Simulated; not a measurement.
# LiPtCl6, PBE: a self-consistent calculation at fixed positions

Program: an electronic-structure code (development build), plane waves with its own PAW datasets. The cell is a known structure type with other elements put in, then strained and with its atoms displaced. It was generated, and needn't be a real material.

## Input

Lengths are in Å, energies in eV and positions fractional. Keys for the starting density, mixing and convergence are left out.

```yaml
crystal:
  lattice:
    - [3.150554, 5.561397, -0.071963]
    - [-3.205271, 5.592987, 0.008617]
    - [-3.259342, 1.842036, 5.676073]
  atoms:
    - { symbol: Li, position: [0.536671, 0.000956, 0.513234] }
    - { symbol: Pt, position: [0.964046, 0.998877, 0.993533] }
    - { symbol: Cl, position: [0.263523, 0.146041, 0.809664] }
    - { symbol: Cl, position: [0.599915, 0.529753, 0.749803] }
    - { symbol: Cl, position: [0.864142, 0.846535, 0.756111] }
    - { symbol: Cl, position: [0.712348, 0.92062, 0.181446] }
    - { symbol: Cl, position: [0.294598, 0.566018, 0.218108] }
    - { symbol: Cl, position: [0.115618, 0.118698, 0.252276] }
kpoints:
  mp_grid: { grid: [4, 4, 3], shift: [0.0, 0.5, 0.0] }
magnetization:
  spin_polarized: false
scf:
  occupations: { method: methfessel_paxton, width: 0.1546 }
  lower_state_search: "off"
hamiltonian:
  pseudopotentials: { kind: paw }
  xc: pbe
basis:
  ecutwfc: 420
```

## Result

- Free energy: -19207.9222 eV per cell, -2400.9903 eV per atom (its zero depends on the PAW datasets)
- Energy extrapolated to zero smearing: -19207.9170 eV per cell
- Valence electrons: 63
- k-points at the start of the run: 24
- Spin: not polarised

Electrons near each atom are the smooth valence density's integral over a sphere (radii in Å: Li 1.40, Pt 1.40, Cl 1.28). The spheres may overlap, only waves up to 11 Å⁻¹ are summed, and the values aren't ionic charges.

| Atom | Electrons |
|---|---|
| Li 1 | 2.88 |
| Pt 2 | 17.04 |
| Cl 3 | 6.03 |
| Cl 4 | 6.12 |
| Cl 5 | 6.17 |
| Cl 6 | 6.26 |
| Cl 7 | 6.37 |
| Cl 8 | 6.06 |

Long-wave Fourier components of the smooth valence density, as its integral over the cell times exp(-iG·r), in electrons:

| h k l | d, Å | Re | Im |
|---|---|---|---|
| 0 0 1 | 5.645 | 18.6 | 1.15 |
| 1 1 0 | 5.315 | 10.4 | 5.12 |
| 0 1 1 | 5.296 | 14.1 | -1.63 |
| 1 0 0 | 5.186 | 12.2 | 2.13 |
| 1 0 -1 | 4.670 | 21.1 | 4.33 |
| 1 1 1 | 4.633 | 16.6 | 2.31 |
| 0 1 0 | 4.604 | 20.7 | 2.31 |
| 0 1 2 | 3.392 | 15.6 | -0.36 |
| 1 1 -1 | 3.391 | 8.65 | 5.15 |
| 1 0 1 | 3.310 | 7.69 | -0.07 |
| 1 2 1 | 3.223 | -0.21 | 3.15 |
| 2 1 0 | 3.195 | 3.93 | 3.68 |
| 1 -1 -1 | 3.177 | 3.02 | -2.59 |
| 1 0 -2 | 2.920 | 4.67 | 1.61 |

This state isn't known to be the ground state.
